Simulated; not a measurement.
# In5ZnHo, r2SCAN: a self-consistent calculation at fixed positions

Program: an electronic-structure code (development build), plane waves with its own PAW datasets. The cell is a known structure type with other elements put in, at an estimated volume. It was generated, and needn't be a real material.

## Input

Lengths are in Å, energies in eV and positions fractional. Keys for the starting density, mixing and convergence are left out.

```yaml
crystal:
  lattice:
    - [4.602103, 0.0, 0.0]
    - [0.0, 4.602103, 0.0]
    - [0.0, 0.0, 7.50081]
  atoms:
    - { symbol: In, position: [0.0, 0.5, 0.3051] }
    - { symbol: In, position: [0.5, 0.0, 0.3051] }
    - { symbol: In, position: [0.0, 0.5, 0.6949] }
    - { symbol: In, position: [0.5, 0.0, 0.6949] }
    - { symbol: Zn, position: [0.0, 0.0, 0.5] }
    - { symbol: In, position: [0.5, 0.5, 0.0] }
    - { symbol: Ho, position: [0.0, 0.0, 0.0] }
kpoints:
  mp_grid: { grid: [4, 4, 3], shift: [0.0, 0.0, 0.5] }
magnetization:
  spin_polarized: false
scf:
  occupations: { method: fermi_dirac }
  lower_state_search: standard
hamiltonian:
  pseudopotentials: { kind: paw }
  xc: r2scan
basis:
  ecutwfc: 500
```

## Result

- Free energy: -42714.4847 eV per cell, -6102.0692 eV per atom (its zero depends on the PAW datasets)
- Energy extrapolated to zero smearing: -42714.2780 eV per cell
- Valence electrons: 98
- k-points at the start of the run: 26 (the crystal's symmetry wasn't imposed)
- Spin: not polarised

Electrons near each atom are the smooth valence density's integral over a sphere (radii in Å: In 1.40, Zn 1.40, Ho 1.40). The spheres may overlap, only waves up to 11 Å⁻¹ are summed, and the values aren't ionic charges.

| Atom | Electrons |
|---|---|
| In 1 | 11.54 |
| In 2 | 11.54 |
| In 3 | 11.54 |
| In 4 | 11.54 |
| Zn 5 | 11.49 |
| In 6 | 11.52 |
| Ho 7 | 18.95 |

Long-wave Fourier components of the smooth valence density, as its integral over the cell times exp(-iG·r), in electrons:

| h k l | d, Å | Re | Im |
|---|---|---|---|
| 0 0 1 | 7.501 | 3.88 | 0.00 |
| 0 1 0 | 4.602 | 17.0 | 0.00 |
| 1 0 0 | 4.602 | 17.0 | 0.00 |
| 0 1 1 | 3.923 | -3.07 | 0.00 |
| 0 1 -1 | 3.923 | -3.07 | 0.00 |
| 1 0 1 | 3.923 | -3.07 | 0.00 |
| 1 0 -1 | 3.923 | -3.07 | 0.00 |
| 0 0 2 | 3.750 | 6.25 | 0.00 |
| 1 1 0 | 3.254 | -1.28 | 0.00 |
| 1 -1 0 | 3.254 | -1.28 | 0.00 |
| 1 1 1 | 2.985 | 22.8 | 0.00 |
| 1 1 -1 | 2.985 | 22.8 | 0.00 |
| 1 -1 1 | 2.985 | 22.8 | 0.00 |
| 1 -1 -1 | 2.985 | 22.8 | 0.00 |

This state isn't known to be the ground state.
